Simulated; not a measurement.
# GdBSiAu2, PBE: a self-consistent calculation at fixed positions

Program: an electronic-structure code (development build), plane waves with its own PAW datasets. The cell is a crystal's, with a point defect. It was generated, and needn't be a real material.

## Input

Lengths are in Å, energies in eV and positions fractional. Keys for the starting density, mixing and convergence are left out.

```yaml
crystal:
  lattice:
    - [0.056291, 4.129329, -0.055384]
    - [4.08963, 0.056291, 0.059975]
    - [2.001122, 2.159149, -5.05017]
  atoms:
    - { symbol: Gd, position: [0.028813, 0.94779, 0.955836] }
    - { symbol: B, position: [0.439275, 0.350717, 0.195398] }
    - { symbol: Si, position: [0.633728, 0.631085, 0.772766] }
    - { symbol: Au, position: [0.777169, 0.237468, 0.475792] }
    - { symbol: Au, position: [0.307335, 0.765978, 0.491232] }
kpoints:
  mp_grid: { grid: [5, 5, 4], shift: [0.0, 0.0, 0.0] }
magnetization:
  spin_polarized: false
scf:
  occupations: { method: fermi_dirac }
  lower_state_search: "off"
hamiltonian:
  pseudopotentials: { kind: paw }
  xc: pbe
basis:
  ecutwfc: 420
```

## Result

- Free energy: -36416.3086 eV per cell, -7283.2617 eV per atom (its zero depends on the PAW datasets)
- Energy extrapolated to zero smearing: -36415.8896 eV per cell
- Valence electrons: 63
- k-points at the start of the run: 51
- Spin: not polarised

Electrons near each atom are the smooth valence density's integral over a sphere (radii in Å: Gd 1.40, B 1.15, Si 1.40, Au 1.40). The spheres may overlap, only waves up to 11 Å⁻¹ are summed, and the values aren't ionic charges.

| Atom | Electrons |
|---|---|
| Gd 1 | 15.90 |
| B 2 | 2.48 |
| Si 3 | 3.76 |
| Au 4 | 18.03 |
| Au 5 | 18.08 |

Long-wave Fourier components of the smooth valence density, as its integral over the cell times exp(-iG·r), in electrons:

| h k l | d, Å | Re | Im |
|---|---|---|---|
| 0 0 1 | 5.050 | -16.4 | 1.12 |
| 1 0 1 | 3.857 | 13.7 | 0.95 |
| 0 1 0 | 3.828 | 12.0 | 3.91 |
| 1 0 0 | 3.784 | 6.84 | -0.89 |
| 0 1 1 | 3.751 | 3.19 | 6.29 |
| 1 1 1 | 2.946 | -10.4 | 8.00 |
| 1 -1 0 | 2.864 | -11.0 | 0.09 |
| 1 0 2 | 2.644 | 5.49 | 3.98 |
| 0 1 -1 | 2.637 | 9.47 | 0.22 |
| 1 0 -1 | 2.575 | 9.35 | -4.85 |
| 0 1 2 | 2.562 | 9.46 | 8.09 |
| 1 1 0 | 2.546 | 27.8 | -3.64 |
| 1 1 2 | 2.542 | 26.4 | 4.13 |
| 1 -1 1 | 2.535 | 28.0 | -5.40 |

This state isn't known to be the ground state.
